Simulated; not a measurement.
# Nb2P2S2, PBE +U with spin-orbit coupling: a self-consistent calculation at fixed positions

Program: an electronic-structure code (development build), plane waves with its own PAW datasets. The cell is strained, with displaced atoms. It was generated, and needn't be a real material.

## Input

Lengths are in Å, energies in eV and positions fractional. Keys for the starting density, mixing and convergence are left out.

```yaml
crystal:
  lattice:
    - [-0.148996, 0.026179, 4.777497]
    - [3.439097, 0.170224, -0.108412]
    - [2.08815, 6.112644, -2.410043]
  atoms:
    - { symbol: Nb, position: [0.514023, 0.929918, 0.192816], spin: 1, spin_axis: [0.30288, 0.88661, -0.34956] }
    - { symbol: Nb, position: [0.418069, 0.187321, 0.767677], spin: 1, spin_axis: [0.30288, 0.88661, -0.34956] }
    - { symbol: P, position: [0.217578, 0.63621, 0.97044] }
    - { symbol: P, position: [0.777432, 0.569278, 0.038312] }
    - { symbol: S, position: [0.311256, 0.74049, 0.44168] }
    - { symbol: S, position: [0.811955, 0.240957, 0.592203] }
kpoints:
  mp_grid: { grid: [4, 6, 3], shift: [0.5, 0.5, 0.5] }
magnetization:
  noncollinear: true
  spin_orbit: true
scf:
  occupations: { method: fermi_dirac }
hamiltonian:
  pseudopotentials: { kind: paw_fr }
  xc: pbe
  hubbard:
    projectors: all-electron-ortho-atomic
    sites: [{ species: Nb, l: d, u_eff: 2.22 }]
basis:
  ecutwfc: 420
```

## Result

- Free energy: -12417.4384 eV per cell, -2069.5731 eV per atom (its zero depends on the PAW datasets)
- Energy extrapolated to zero smearing: -12417.3881 eV per cell
- Valence electrons: 48
- k-points at the start of the run: 72
- Spin: spinor wavefunctions, with every site's spin moment under 0.01 μB

Electrons near each atom are the smooth valence density's integral over a sphere (radii in Å: Nb 1.40, P 1.39, S 1.32). The spheres may overlap, only waves up to 11 Å⁻¹ are summed, and the values aren't ionic charges.

| Atom | Electrons |
|---|---|
| Nb 1 | 12.02 |
| Nb 2 | 11.74 |
| P 3 | 5.34 |
| P 4 | 4.88 |
| S 5 | 5.73 |
| S 6 | 5.31 |

Eigenvalues of the Hubbard occupation matrices (spin and orbital together):

- Nb 1 4d: 0.36 0.36 0.40 0.40 0.42 0.42 0.47 0.47 0.55 0.55
- Nb 2 4d: 0.30 0.30 0.35 0.35 0.42 0.42 0.47 0.47 0.59 0.59

Long-wave Fourier components of the smooth valence density, as its integral over the cell times exp(-iG·r), in electrons:

| h k l | d, Å | Re | Im |
|---|---|---|---|
| 0 0 1 | 6.018 | 3.94 | 1.31 |
| 1 0 0 | 4.458 | -16.4 | -3.81 |
| 1 0 -1 | 4.411 | -6.17 | -1.95 |
| 0 1 1 | 3.380 | 12.3 | -0.55 |
| 0 1 0 | 3.209 | 6.24 | -1.13 |
| 1 0 1 | 3.094 | -0.20 | 1.44 |
| 1 0 -2 | 3.047 | 4.50 | 0.34 |
| 0 0 2 | 3.009 | -5.34 | -3.81 |
| 1 -1 -1 | 2.868 | -7.73 | -7.41 |
| 0 1 2 | 2.740 | -9.00 | 2.84 |
| 1 1 0 | 2.700 | -6.20 | 0.06 |
| 1 -1 -2 | 2.666 | -2.46 | 0.65 |
| 1 1 1 | 2.547 | -10.9 | 1.74 |
| 1 -1 0 | 2.518 | -8.12 | -1.52 |

This state isn't known to be the ground state.
